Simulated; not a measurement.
# N6Cu4, a composed functional: a self-consistent calculation at fixed positions

Program: an electronic-structure code (development build), plane waves with its own PAW datasets. The cell is a known structure type with other elements put in, at an estimated volume. It was generated, and needn't be a real material.

## Input

Lengths are in Å, energies in eV and positions fractional. Keys for the starting density, mixing and convergence are left out.

```yaml
crystal:
  lattice:
    - [4.31445327, 2.50940587, 0.0]
    - [4.31445327, -2.50940587, 0.0]
    - [1.2757335, -2.50940587, -4.66252849]
  atoms:
    - { symbol: "N", position: [0.438, 0.503, 0.245] }
    - { symbol: "N", position: [0.752, 0.807, 0.255] }
    - { symbol: "N", position: [0.562, 0.497, 0.755] }
    - { symbol: "N", position: [0.248, 0.193, 0.745] }
    - { symbol: "N", position: [0.941, 0.809, 0.75] }
    - { symbol: "N", position: [0.059, 0.191, 0.25] }
    - { symbol: Cu, position: [0.727, 0.7701, 0.9553] }
    - { symbol: Cu, position: [0.7746, 0.2283, 0.5447] }
    - { symbol: Cu, position: [0.273, 0.2299, 0.0447] }
    - { symbol: Cu, position: [0.2254, 0.7717, 0.4553] }
kpoints:
  mp_grid: { grid: [5, 5, 4], shift: [0.0, 0.0, 0.0] }
magnetization:
  spin_polarized: false
scf:
  occupations: { method: tetrahedron }
  lower_state_search: "off"
hamiltonian:
  pseudopotentials: { kind: paw }
  xc: { exchange: { pbe: 0.67, rpw86: 0.33 }, correlation: pbe }
basis:
  ecutwfc: 420
```

## Result

- Free energy: -28827.9580 eV per cell, -2882.7958 eV per atom (its zero depends on the PAW datasets)
- Valence electrons: 106
- k-points at the start of the run: 51
- Spin: not polarised

Electrons near each atom are the smooth valence density's integral over a sphere (radii in Å: N 1.02, Cu 1.40). The spheres may overlap, only waves up to 11 Å⁻¹ are summed, and the values aren't ionic charges.

| Atom | Electrons |
|---|---|
| N 1 | 4.62 |
| N 2 | 4.62 |
| N 3 | 4.62 |
| N 4 | 4.62 |
| N 5 | 5.36 |
| N 6 | 5.36 |
| Cu 7 | 20.30 |
| Cu 8 | 20.30 |
| Cu 9 | 20.30 |
| Cu 10 | 20.30 |

Long-wave Fourier components of the smooth valence density, as its integral over the cell times exp(-iG·r), in electrons:

| h k l | d, Å | Re | Im |
|---|---|---|---|
| 0 1 1 | 4.123 | -0.52 | 0.00 |
| 1 0 0 | 4.123 | 0.52 | 0.00 |
| 1 0 -1 | 3.716 | 6.07 | 0.00 |
| 0 1 0 | 3.716 | 6.07 | 0.00 |
| 1 1 1 | 3.615 | -60.7 | 0.00 |
| 1 1 -1 | 2.764 | -51.2 | 0.00 |
| 0 1 2 | 2.699 | -21.4 | 0.00 |
| 1 0 1 | 2.699 | -21.4 | 0.00 |
| 1 -1 -1 | 2.509 | 44.3 | 0.00 |
| 1 2 1 | 2.494 | 0.49 | 0.00 |
| 2 1 0 | 2.494 | 0.49 | 0.00 |
| 0 1 -1 | 2.370 | -0.48 | 0.00 |
| 1 0 -2 | 2.370 | 0.48 | 0.00 |
| 0 0 2 | 2.331 | 27.3 | 0.00 |

This state isn't known to be the ground state.
